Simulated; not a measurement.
# Pt4Lu4Ge4, a composed functional: a self-consistent calculation at fixed positions

Program: an electronic-structure code (development build), plane waves with its own PAW datasets. The cell is a slab in vacuum. It was generated, and needn't be a real material.

## Input

Lengths are in Å, energies in eV and positions fractional. Keys for the starting density, mixing and convergence are left out.

```yaml
crystal:
  lattice:
    - [4.156933, 0.0, 0.0]
    - [0.095927, -6.986292, 0.0]
    - [0.0, 0.0, 24.16844109]
  atoms:
    - { symbol: Pt, position: [0.21956, 0.164986, 0.57834229] }
    - { symbol: Pt, position: [0.671784, 0.348618, 0.40582373] }
    - { symbol: Pt, position: [0.276501, 0.665635, 0.3651417] }
    - { symbol: Pt, position: [0.813145, 0.849248, 0.53047346] }
    - { symbol: Lu, position: [0.252568, 0.04963, 0.44269737] }
    - { symbol: Lu, position: [0.750853, 0.486652, 0.60862244] }
    - { symbol: Lu, position: [0.24936, 0.541814, 0.4851262] }
    - { symbol: Lu, position: [0.703347, 0.986877, 0.64830169] }
    - { symbol: Ge, position: [0.241183, 0.28266, 0.35169832] }
    - { symbol: Ge, position: [0.761215, 0.232286, 0.5109439] }
    - { symbol: Ge, position: [0.239661, 0.768688, 0.58467462] }
    - { symbol: Ge, position: [0.771609, 0.732735, 0.42189441] }
kpoints:
  mp_grid: { grid: [4, 3, 1], shift: [0.5, 0.5, 0.0] }
magnetization:
  spin_polarized: false
scf:
  occupations: { method: fermi_dirac }
  lower_state_search: "off"
hamiltonian:
  pseudopotentials: { kind: paw }
  xc: { exchange: { rpbe: 0.82, slater: 0.18 }, correlation: lyp }
efield:
  axis: 3
  dipole_correction: true
  amplitude: 0.064
basis:
  ecutwfc: 420
```

## Result

- Free energy: -125628.4719 eV per cell, -10469.0393 eV per atom (its zero depends on the PAW datasets)
- Energy extrapolated to zero smearing: -125628.3307 eV per cell
- Valence electrons: 228
- k-points at the start of the run: 6
- Spin: not polarised

Electrons near each atom are the smooth valence density's integral over a sphere (radii in Å: Pt 1.40, Lu 1.40, Ge 1.40). The spheres may overlap, only waves up to 11 Å⁻¹ are summed, and the values aren't ionic charges.

| Atom | Electrons |
|---|---|
| Pt 1 | 16.96 |
| Pt 2 | 17.10 |
| Pt 3 | 16.89 |
| Pt 4 | 17.12 |
| Lu 5 | 22.87 |
| Lu 6 | 22.77 |
| Lu 7 | 22.90 |
| Lu 8 | 22.80 |
| Ge 9 | 13.05 |
| Ge 10 | 13.13 |
| Ge 11 | 13.35 |
| Ge 12 | 13.10 |

Long-wave Fourier components of the smooth valence density, as its integral over the cell times exp(-iG·r), in electrons:

| h k l | d, Å | Re | Im |
|---|---|---|---|
| 0 0 1 | 24.168 | -188 | 3.24 |
| 0 0 2 | 12.084 | 94.0 | -3.53 |
| 0 0 3 | 8.056 | -0.74 | 0.09 |
| 0 1 0 | 6.986 | -1.36 | -0.93 |
| 0 1 1 | 6.712 | -2.20 | 18.9 |
| 0 1 -1 | 6.712 | 7.05 | -18.8 |
| 0 1 2 | 6.048 | 2.26 | -19.5 |
| 0 1 -2 | 6.048 | -9.29 | 22.7 |
| 0 0 4 | 6.042 | -46.6 | 5.67 |
| 0 1 3 | 5.278 | -2.23 | 2.78 |
| 0 1 -3 | 5.278 | 4.35 | -7.70 |
| 0 0 5 | 4.834 | 41.0 | -11.3 |
| 0 1 4 | 4.570 | 4.86 | 15.5 |
| 0 1 -4 | 4.570 | 4.30 | -12.2 |

This state isn't known to be the ground state.
